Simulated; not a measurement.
# B3N6NaCa4, a composed functional: a self-consistent calculation at fixed positions

Program: an electronic-structure code (development build), plane waves with its own PAW datasets. The cell is a known structure type with other elements put in, at an estimated volume. It was generated, and needn't be a real material.

## Input

Lengths are in Å, energies in eV and positions fractional. Keys for the starting density, mixing and convergence are left out.

```yaml
crystal:
  lattice:
    - [-3.644171, 3.644171, 3.644171]
    - [3.644171, -3.644171, 3.644171]
    - [3.644171, 3.644171, -3.644171]
  atoms:
    - { symbol: B, position: [0.0, 0.5, 0.5] }
    - { symbol: B, position: [0.5, 0.0, 0.5] }
    - { symbol: B, position: [0.5, 0.5, 0.0] }
    - { symbol: "N", position: [0.0, 0.325, 0.325] }
    - { symbol: "N", position: [0.325, 0.0, 0.325] }
    - { symbol: "N", position: [0.0, 0.675, 0.675] }
    - { symbol: "N", position: [0.675, 0.0, 0.675] }
    - { symbol: "N", position: [0.325, 0.325, 0.0] }
    - { symbol: "N", position: [0.675, 0.675, 0.0] }
    - { symbol: Na, position: [0.0, 0.0, 0.0] }
    - { symbol: Ca, position: [0.5, 0.5, 0.5] }
    - { symbol: Ca, position: [0.5, 0.0, 0.0] }
    - { symbol: Ca, position: [0.0, 0.0, 0.5] }
    - { symbol: Ca, position: [0.0, 0.5, 0.0] }
kpoints:
  mp_grid: { grid: [4, 4, 4], shift: [0.0, 0.0, 0.0] }
magnetization:
  spin_polarized: false
scf:
  occupations: { method: fermi_dirac }
  lower_state_search: "off"
hamiltonian:
  pseudopotentials: { kind: paw }
  xc: { exchange: { pbe: 0.23, slater: 0.77 }, correlation: lyp }
basis:
  ecutwfc: 420
```

## Result

- Free energy: -11222.6608 eV per cell, -801.6186 eV per atom (its zero depends on the PAW datasets)
- Energy extrapolated to zero smearing: -11222.6608 eV per cell
- Valence electrons: 88
- k-points at the start of the run: 8
- Spin: not polarised

Electrons near each atom are the smooth valence density's integral over a sphere (radii in Å: B 1.15, N 1.02, Na 1.40, Ca 1.40). The spheres may overlap, only waves up to 11 Å⁻¹ are summed, and the values aren't ionic charges.

| Atom | Electrons |
|---|---|
| B 1 | 4.92 |
| B 2 | 4.92 |
| B 3 | 4.92 |
| N 4 | 5.13 |
| N 5 | 5.13 |
| N 6 | 5.13 |
| N 7 | 5.13 |
| N 8 | 5.13 |
| N 9 | 5.13 |
| Na 10 | 8.69 |
| Ca 11 | 8.44 |
| Ca 12 | 8.44 |
| Ca 13 | 8.44 |
| Ca 14 | 8.44 |

Long-wave Fourier components of the smooth valence density, as its integral over the cell times exp(-iG·r), in electrons:

| h k l | d, Å | Re | Im |
|---|---|---|---|
| 0 0 1 | 5.154 | 6.68 | 0.00 |
| 0 1 0 | 5.154 | 6.68 | 0.00 |
| 0 1 -1 | 5.154 | 6.68 | 0.00 |
| 1 0 0 | 5.154 | 6.68 | 0.00 |
| 1 0 -1 | 5.154 | 6.68 | 0.00 |
| 1 -1 0 | 5.154 | 6.68 | 0.00 |
| 1 1 -1 | 3.644 | -2.38 | 0.00 |
| 1 -1 1 | 3.644 | -2.38 | 0.00 |
| 1 -1 -1 | 3.644 | -2.38 | 0.00 |
| 0 1 1 | 2.975 | -5.19 | 0.00 |
| 0 1 -2 | 2.975 | -5.19 | 0.00 |
| 1 0 1 | 2.975 | -5.19 | 0.00 |
| 1 0 -2 | 2.975 | -5.19 | 0.00 |
| 1 -2 0 | 2.975 | -5.19 | 0.00 |

This state isn't known to be the ground state.
